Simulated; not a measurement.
# Cu2ZnSnS4, r2SCAN: a self-consistent calculation at fixed positions

Program: an electronic-structure code (development build), plane waves with its own PAW datasets. The cell is strained, with displaced atoms. It was generated, and needn't be a real material.

## Input

Lengths are in Å, energies in eV and positions fractional. Keys for the starting density, mixing and convergence are left out.

```yaml
crystal:
  lattice:
    - [-0.042951, 5.274826, -0.008058]
    - [5.36123, -0.042951, -0.04956]
    - [2.708614, 2.623981, -5.281265]
  atoms:
    - { symbol: Cu, position: [0.003217, 0.056792, 0.994968] }
    - { symbol: Cu, position: [0.701833, 0.187199, 0.55322] }
    - { symbol: Zn, position: [0.277838, 0.776603, 0.481049] }
    - { symbol: Sn, position: [0.510876, 0.529475, 0.980033] }
    - { symbol: S, position: [0.378538, 0.917248, 0.757263] }
    - { symbol: S, position: [0.104758, 0.13853, 0.274765] }
    - { symbol: S, position: [0.894858, 0.335221, 0.762184] }
    - { symbol: S, position: [0.691854, 0.68913, 0.18882] }
kpoints:
  mp_grid: { grid: [4, 4, 4], shift: [0.0, 0.0, 0.0] }
magnetization:
  spin_polarized: false
scf:
  occupations: { method: tetrahedron }
  lower_state_search: "off"
hamiltonian:
  pseudopotentials: { kind: paw }
  xc: r2scan
basis:
  ecutwfc: 500
```

## Result

- Free energy: -26251.6113 eV per cell, -3281.4514 eV per atom (its zero depends on the PAW datasets)
- Valence electrons: 88
- k-points at the start of the run: 36
- Spin: not polarised

Electrons near each atom are the smooth valence density's integral over a sphere (radii in Å: Cu 1.40, Zn 1.40, Sn 1.40, S 1.32). The spheres may overlap, only waves up to 11 Å⁻¹ are summed, and the values aren't ionic charges.

| Atom | Electrons |
|---|---|
| Cu 1 | 19.55 |
| Cu 2 | 19.36 |
| Zn 3 | 11.29 |
| Sn 4 | 12.50 |
| S 5 | 6.24 |
| S 6 | 5.54 |
| S 7 | 5.81 |
| S 8 | 5.61 |

Long-wave Fourier components of the smooth valence density, as its integral over the cell times exp(-iG·r), in electrons:

| h k l | d, Å | Re | Im |
|---|---|---|---|
| 0 0 1 | 5.252 | 3.36 | 6.73 |
| 0 1 1 | 4.811 | 4.73 | 4.15 |
| 0 1 0 | 4.739 | 16.1 | -10.3 |
| 1 0 1 | 4.720 | 6.64 | -6.79 |
| 1 0 0 | 4.707 | 1.51 | 7.62 |
| 1 -1 0 | 3.790 | -0.52 | 9.06 |
| 1 1 1 | 3.729 | 0.51 | -9.25 |
| 1 -1 -1 | 3.089 | 45.3 | 17.4 |
| 1 1 2 | 3.063 | 47.3 | 5.71 |
| 1 -1 1 | 3.058 | 44.0 | -8.33 |
| 1 1 0 | 3.019 | 38.3 | -10.6 |
| 0 1 2 | 2.957 | 2.08 | -8.13 |
| 1 0 2 | 2.921 | 13.0 | 5.73 |
| 1 0 -1 | 2.913 | 16.2 | -0.71 |

This state isn't known to be the ground state.
